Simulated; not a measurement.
# AuOK3, r2SCAN: a self-consistent calculation at fixed positions

Program: an electronic-structure code (development build), plane waves with its own PAW datasets. The cell is a slab in vacuum. It was generated, and needn't be a real material.

## Input

Lengths are in Å, energies in eV and positions fractional. Keys for the starting density, mixing and convergence are left out.

```yaml
crystal:
  lattice:
    - [5.259931, 0.0, 0.0]
    - [0.046649, 5.099033, 0.0]
    - [0.0, 0.0, 19.58933607]
  atoms:
    - { symbol: Au, position: [0.991704, 0.000615, 0.56249951] }
    - { symbol: O, position: [0.493342, 0.483676, 0.43390955] }
    - { symbol: K, position: [0.497013, 0.42644, 0.56609045] }
    - { symbol: K, position: [0.017181, 0.508114, 0.43420706] }
    - { symbol: K, position: [0.483756, 0.009637, 0.43448169] }
kpoints:
  mp_grid: { grid: [4, 4, 1], shift: [0.0, 0.0, 0.0] }
magnetization:
  spin_polarized: false
scf:
  occupations: { method: cold, width: 0.0106 }
  lower_state_search: "off"
hamiltonian:
  pseudopotentials: { kind: paw }
  xc: r2scan
efield:
  axis: 3
  dipole_correction: true
  amplitude: -0.229
basis:
  ecutwfc: 500
```

## Result

- Free energy: -18360.0502 eV per cell, -3672.0100 eV per atom (its zero depends on the PAW datasets)
- Energy extrapolated to zero smearing: -18360.0502 eV per cell
- Valence electrons: 52
- k-points at the start of the run: 10
- Spin: not polarised

Electrons near each atom are the smooth valence density's integral over a sphere (radii in Å: Au 1.40, O 0.95, K 1.40). The spheres may overlap, only waves up to 11 Å⁻¹ are summed, and the values aren't ionic charges.

| Atom | Electrons |
|---|---|
| Au 1 | 17.79 |
| O 2 | 5.56 |
| K 3 | 7.85 |
| K 4 | 7.88 |
| K 5 | 7.91 |

Long-wave Fourier components of the smooth valence density, as its integral over the cell times exp(-iG·r), in electrons:

| h k l | d, Å | Re | Im |
|---|---|---|---|
| 0 0 1 | 19.589 | -47.2 | 1.28 |
| 0 0 2 | 9.795 | 34.0 | -2.30 |
| 0 0 3 | 6.530 | -16.1 | 2.90 |
| 1 0 0 | 5.260 | 3.11 | -1.00 |
| 0 1 0 | 5.099 | 3.84 | -3.86 |
| 1 0 1 | 5.080 | -3.89 | 6.78 |
| 1 0 -1 | 5.080 | -2.00 | -4.98 |
| 0 1 1 | 4.935 | -2.61 | 9.62 |
| 0 1 -1 | 4.935 | -4.62 | -2.64 |
| 0 0 4 | 4.897 | -2.14 | -3.06 |
| 1 0 2 | 4.634 | 4.17 | -11.1 |
| 1 0 -2 | 4.634 | 0.82 | 9.84 |
| 0 1 2 | 4.523 | 1.23 | -13.4 |
| 0 1 -2 | 4.523 | 4.76 | 8.42 |

This state isn't known to be the ground state.
